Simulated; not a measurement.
# Au2Li2K2, ωPBEh: a self-consistent calculation at fixed positions

Program: an electronic-structure code (development build), plane waves with its own PAW datasets. The cell is a known structure type with other elements put in, then strained and with its atoms displaced. It was generated, and needn't be a real material.

## Input

Lengths are in Å, energies in eV and positions fractional. Keys for the starting density, mixing and convergence are left out.

```yaml
crystal:
  lattice:
    - [4.413102, -0.022638, 0.025583]
    - [-0.022638, 4.453953, -0.011607]
    - [0.040798, -0.018511, 7.202838]
  atoms:
    - { symbol: Au, position: [0.250933, 0.244217, 0.209536] }
    - { symbol: Au, position: [0.751782, 0.75128, 0.791699] }
    - { symbol: Li, position: [0.751518, 0.259247, 0.002993] }
    - { symbol: Li, position: [0.234809, 0.749979, 0.999808] }
    - { symbol: K, position: [0.258539, 0.249978, 0.671875] }
    - { symbol: K, position: [0.746205, 0.753198, 0.334806] }
kpoints:
  mp_grid: { grid: [2, 2, 2], shift: [0, 0, 0] }
magnetization:
  spin_polarized: false
scf:
  occupations: { method: cold, width: 0.1885 }
hamiltonian:
  pseudopotentials: { kind: paw }
  xc: wpbeh
basis:
  ecutwfc: 420
```

## Result

The hybrid ran on the mesh above. Its free energy and density were then corrected to a 4×4×3 mesh, by adding the change that a PBE run showed between the two meshes.

- Free energy: -29771.3440 eV per cell, -4961.8907 eV per atom (its zero depends on the PAW datasets)
- Valence electrons: 62
- k-points at the start of the run: 8
- Spin: not polarised

Electrons near each atom are the smooth valence density's integral over a sphere (radii in Å: Au 1.40, Li 1.40, K 1.40). The spheres may overlap, only waves up to 11 Å⁻¹ are summed, and the values aren't ionic charges.

| Atom | Electrons |
|---|---|
| Au 1 | 17.86 |
| Au 2 | 17.86 |
| Li 3 | 2.77 |
| Li 4 | 2.77 |
| K 5 | 7.90 |
| K 6 | 7.90 |

Long-wave Fourier components of the smooth valence density, as its integral over the cell times exp(-iG·r), in electrons:

| h k l | d, Å | Re | Im |
|---|---|---|---|
| 0 0 1 | 7.202 | 6.52 | 0.08 |
| 0 1 0 | 4.454 | 0.68 | 0.01 |
| 1 0 0 | 4.413 | -0.18 | 0.02 |
| 0 1 -1 | 3.797 | 16.6 | 0.38 |
| 1 0 1 | 3.782 | -16.0 | -0.03 |
| 0 1 1 | 3.779 | -16.6 | -0.60 |
| 1 0 -1 | 3.744 | 16.8 | -0.18 |
| 0 0 2 | 3.601 | -25.5 | 0.36 |
| 1 -1 0 | 3.151 | 31.3 | -0.89 |
| 1 1 0 | 3.119 | -31.0 | 0.17 |
| 1 -1 1 | 2.899 | -2.53 | -0.26 |
| 1 -1 -1 | 2.874 | -2.51 | -0.49 |
| 1 1 1 | 2.867 | 1.72 | -0.20 |
| 1 1 -1 | 2.857 | 3.30 | 0.01 |

This state isn't known to be the ground state.
